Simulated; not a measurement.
# GaV4Se8, r2SCAN: a self-consistent calculation at fixed positions

Program: an electronic-structure code (development build), plane waves with its own PAW datasets. The cell matches entry 1526225 of the Crystallography Open Database, at 0.975 times its volume per atom.

## Input

Lengths are in Å, energies in eV and positions fractional. Keys for the starting density, mixing and convergence are left out.

```yaml
crystal:
  lattice:
    - [0.0, 5.024648, 5.024648]
    - [5.024648, 0.0, 5.024648]
    - [5.024648, 5.024648, 0.0]
  atoms:
    - { symbol: Ga, position: [0.0, 0.0, 0.0] }
    - { symbol: V, position: [0.6034, 0.6034, 0.6034] }
    - { symbol: V, position: [0.1898, 0.6034, 0.6034] }
    - { symbol: V, position: [0.6034, 0.6034, 0.1898] }
    - { symbol: V, position: [0.6034, 0.1898, 0.6034] }
    - { symbol: Se, position: [0.3678, 0.3678, 0.3678] }
    - { symbol: Se, position: [0.8966, 0.3678, 0.3678] }
    - { symbol: Se, position: [0.3678, 0.3678, 0.8966] }
    - { symbol: Se, position: [0.3678, 0.8966, 0.3678] }
    - { symbol: Se, position: [0.8637, 0.8637, 0.8637] }
    - { symbol: Se, position: [0.4089, 0.8637, 0.8637] }
    - { symbol: Se, position: [0.8637, 0.8637, 0.4089] }
    - { symbol: Se, position: [0.8637, 0.4089, 0.8637] }
kpoints:
  mp_grid: { grid: [3, 3, 3], shift: [0.0, 0.0, 0.0] }
magnetization:
  spin_polarized: false
scf:
  occupations: { method: methfessel_paxton, width: 0.1688 }
  lower_state_search: "off"
hamiltonian:
  pseudopotentials: { kind: paw }
  xc: r2scan
total_charge: 1
basis:
  ecutwfc: 500
```

## Result

- Free energy: -59305.0107 eV per cell, -4561.9239 eV per atom (its zero depends on the PAW datasets)
- Energy extrapolated to zero smearing: -59305.0231 eV per cell
- Valence electrons: 192
- k-points at the start of the run: 4
- Spin: not polarised

Electrons near each atom are the smooth valence density's integral over a sphere (radii in Å: Ga 1.40, V 1.40, Se 1.40). The spheres may overlap, only waves up to 11 Å⁻¹ are summed, and the values aren't ionic charges.

| Atom | Electrons |
|---|---|
| Ga 1 | 12.23 |
| V 2 | 12.28 |
| V 3 | 12.28 |
| V 4 | 12.28 |
| V 5 | 12.28 |
| Se 6 | 15.19 |
| Se 7 | 15.19 |
| Se 8 | 15.19 |
| Se 9 | 15.19 |
| Se 10 | 15.13 |
| Se 11 | 15.13 |
| Se 12 | 15.13 |
| Se 13 | 15.13 |

Long-wave Fourier components of the smooth valence density, as its integral over the cell times exp(-iG·r), in electrons:

| h k l | d, Å | Re | Im |
|---|---|---|---|
| 0 0 1 | 5.802 | -12.7 | 11.6 |
| 0 1 0 | 5.802 | -12.7 | 11.6 |
| 1 0 0 | 5.802 | -12.7 | 11.6 |
| 1 1 1 | 5.802 | -12.7 | -11.6 |
| 0 1 1 | 5.025 | 10.0 | 0.00 |
| 1 0 1 | 5.025 | 10.0 | 0.00 |
| 1 1 0 | 5.025 | 10.0 | 0.00 |
| 1 2 1 | 3.553 | 13.7 | 0.00 |
| 2 1 1 | 3.553 | 13.7 | 0.00 |
| 0 1 -1 | 3.553 | 13.7 | 0.00 |
| 1 0 -1 | 3.553 | 13.7 | 0.00 |
| 1 1 2 | 3.553 | 13.7 | 0.00 |
| 1 -1 0 | 3.553 | 13.7 | 0.00 |
| 1 2 2 | 3.030 | 16.9 | -10.5 |

This state isn't known to be the ground state.
